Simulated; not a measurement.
# PdNdIO4, r2SCAN: a self-consistent calculation at fixed positions

Program: an electronic-structure code (development build), plane waves with its own PAW datasets. The cell is a crystal's, with a point defect. It was generated, and needn't be a real material.

## Input

Lengths are in Å, energies in eV and positions fractional. Keys for the starting density, mixing and convergence are left out.

```yaml
crystal:
  lattice:
    - [3.684005, -0.026509, 0.025315]
    - [-0.026509, 3.692736, -0.016781]
    - [0.061688, -0.040894, 8.862247]
  atoms:
    - { symbol: Pd, position: [0.478911, 0.484078, 0.244418] }
    - { symbol: Nd, position: [0.023276, 0.01035, 0.970287] }
    - { symbol: I, position: [0.045311, 0.001634, 0.470616] }
    - { symbol: O, position: [0.527504, 0.977849, 0.877692] }
    - { symbol: O, position: [0.034327, 0.494799, 0.867091] }
    - { symbol: O, position: [0.476685, 0.021707, 0.138539] }
    - { symbol: O, position: [0.0129, 0.471205, 0.162334] }
kpoints:
  mp_grid: { grid: [5, 5, 2], shift: [0.5, 0.0, 0.5] }
magnetization:
  spin_polarized: false
scf:
  occupations: { method: methfessel_paxton, width: 0.0789 }
hamiltonian:
  pseudopotentials: { kind: paw }
  xc: r2scan
total_charge: -2
basis:
  ecutwfc: 500
```

## Result

- Free energy: -24110.9430 eV per cell, -3444.4204 eV per atom (its zero depends on the PAW datasets)
- Energy extrapolated to zero smearing: -24110.9432 eV per cell
- Valence electrons: 75
- k-points at the start of the run: 25
- Spin: not polarised

Electrons near each atom are the smooth valence density's integral over a sphere (radii in Å: Pd 1.40, Nd 1.40, I 1.40, O 0.95). The spheres may overlap, only waves up to 11 Å⁻¹ are summed, and the values aren't ionic charges.

| Atom | Electrons |
|---|---|
| Pd 1 | 17.80 |
| Nd 2 | 12.42 |
| I 3 | 15.31 |
| O 4 | 5.80 |
| O 5 | 5.77 |
| O 6 | 5.75 |
| O 7 | 5.78 |

Long-wave Fourier components of the smooth valence density, as its integral over the cell times exp(-iG·r), in electrons:

| h k l | d, Å | Re | Im |
|---|---|---|---|
| 0 0 1 | 8.861 | 12.3 | -18.5 |
| 0 0 2 | 4.431 | 3.00 | 7.95 |
| 0 1 0 | 3.692 | 6.83 | -3.03 |
| 1 0 0 | 3.683 | 6.36 | -7.62 |
| 0 1 -1 | 3.419 | -0.52 | -12.9 |
| 1 0 1 | 3.418 | -7.24 | 12.9 |
| 0 1 1 | 3.397 | -6.08 | 11.0 |
| 1 0 -1 | 3.385 | -1.78 | -10.4 |
| 0 0 3 | 2.954 | -19.2 | 12.8 |
| 1 0 2 | 2.852 | 24.0 | 5.02 |
| 0 1 -2 | 2.849 | 29.1 | -4.80 |
| 0 1 2 | 2.824 | 25.7 | 7.00 |
| 1 0 -2 | 2.813 | 22.8 | -7.97 |
| 1 -1 0 | 2.627 | 8.58 | -0.32 |

This state isn't known to be the ground state.
